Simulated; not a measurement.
# Si2Eu2H2F2, LDA: a self-consistent calculation at fixed positions

Program: an electronic-structure code (development build), plane waves with its own PAW datasets. The cell is a known structure type with other elements put in, then strained and with its atoms displaced. It was generated, and needn't be a real material.

## Input

Lengths are in Å, energies in eV and positions fractional. Keys for the starting density, mixing and convergence are left out.

```yaml
crystal:
  lattice:
    - [3.995754, -0.018034, 0.006941]
    - [-0.018034, 3.95771, 0.016274]
    - [0.015188, 0.03561, 8.760068]
  atoms:
    - { symbol: Si, position: [0.023624, 0.487752, 0.329215] }
    - { symbol: Si, position: [0.48198, 0.96903, 0.670708] }
    - { symbol: Eu, position: [0.518657, 0.012669, 0.114081] }
    - { symbol: Eu, position: [0.015547, 0.549156, 0.857435] }
    - { symbol: H, position: [0.018142, 0.963951, 0.494183] }
    - { symbol: H, position: [0.537262, 0.567016, 0.498578] }
    - { symbol: F, position: [0.48494, 0.470677, 0.023038] }
    - { symbol: F, position: [0.998702, 0.005606, 0.016112] }
kpoints:
  mp_grid: { grid: [5, 5, 2], shift: [0.0, 0.0, 0.0] }
magnetization:
  spin_polarized: false
scf:
  occupations: { method: fermi_dirac, width: 0.1038 }
  lower_state_search: "off"
hamiltonian:
  pseudopotentials: { kind: paw }
  xc: lda
basis:
  ecutwfc: 420
```

## Result

- Free energy: -19955.6638 eV per cell, -2494.4580 eV per atom (its zero depends on the PAW datasets)
- Energy extrapolated to zero smearing: -19954.8390 eV per cell
- Valence electrons: 58
- k-points at the start of the run: 26
- Spin: not polarised

Electrons near each atom are the smooth valence density's integral over a sphere (radii in Å: Si 1.40, Eu 1.40, H 0.66, F 0.96). The spheres may overlap, only waves up to 11 Å⁻¹ are summed, and the values aren't ionic charges.

| Atom | Electrons |
|---|---|
| Si 1 | 2.75 |
| Si 2 | 2.85 |
| Eu 3 | 15.17 |
| Eu 4 | 14.83 |
| H 5 | 0.45 |
| H 6 | 0.46 |
| F 7 | 6.80 |
| F 8 | 6.79 |

Long-wave Fourier components of the smooth valence density, as its integral over the cell times exp(-iG·r), in electrons:

| h k l | d, Å | Re | Im |
|---|---|---|---|
| 0 0 1 | 8.760 | 29.7 | 0.24 |
| 0 0 2 | 4.380 | 10.1 | -3.12 |
| 1 0 0 | 3.996 | -0.03 | -0.71 |
| 0 1 0 | 3.958 | 0.73 | 2.09 |
| 1 0 1 | 3.640 | 0.20 | 13.3 |
| 1 0 -1 | 3.631 | -3.02 | -13.5 |
| 0 1 1 | 3.618 | -1.95 | -12.9 |
| 0 1 -1 | 3.595 | 5.69 | 12.2 |
| 1 0 2 | 2.957 | -1.30 | 20.8 |
| 0 1 2 | 2.948 | -0.21 | -20.9 |
| 1 0 -2 | 2.947 | -5.12 | -20.4 |
| 0 1 -2 | 2.925 | 7.22 | 17.5 |
| 0 0 3 | 2.920 | -3.21 | -7.74 |
| 1 -1 0 | 2.825 | -8.05 | -1.63 |

This state isn't known to be the ground state.
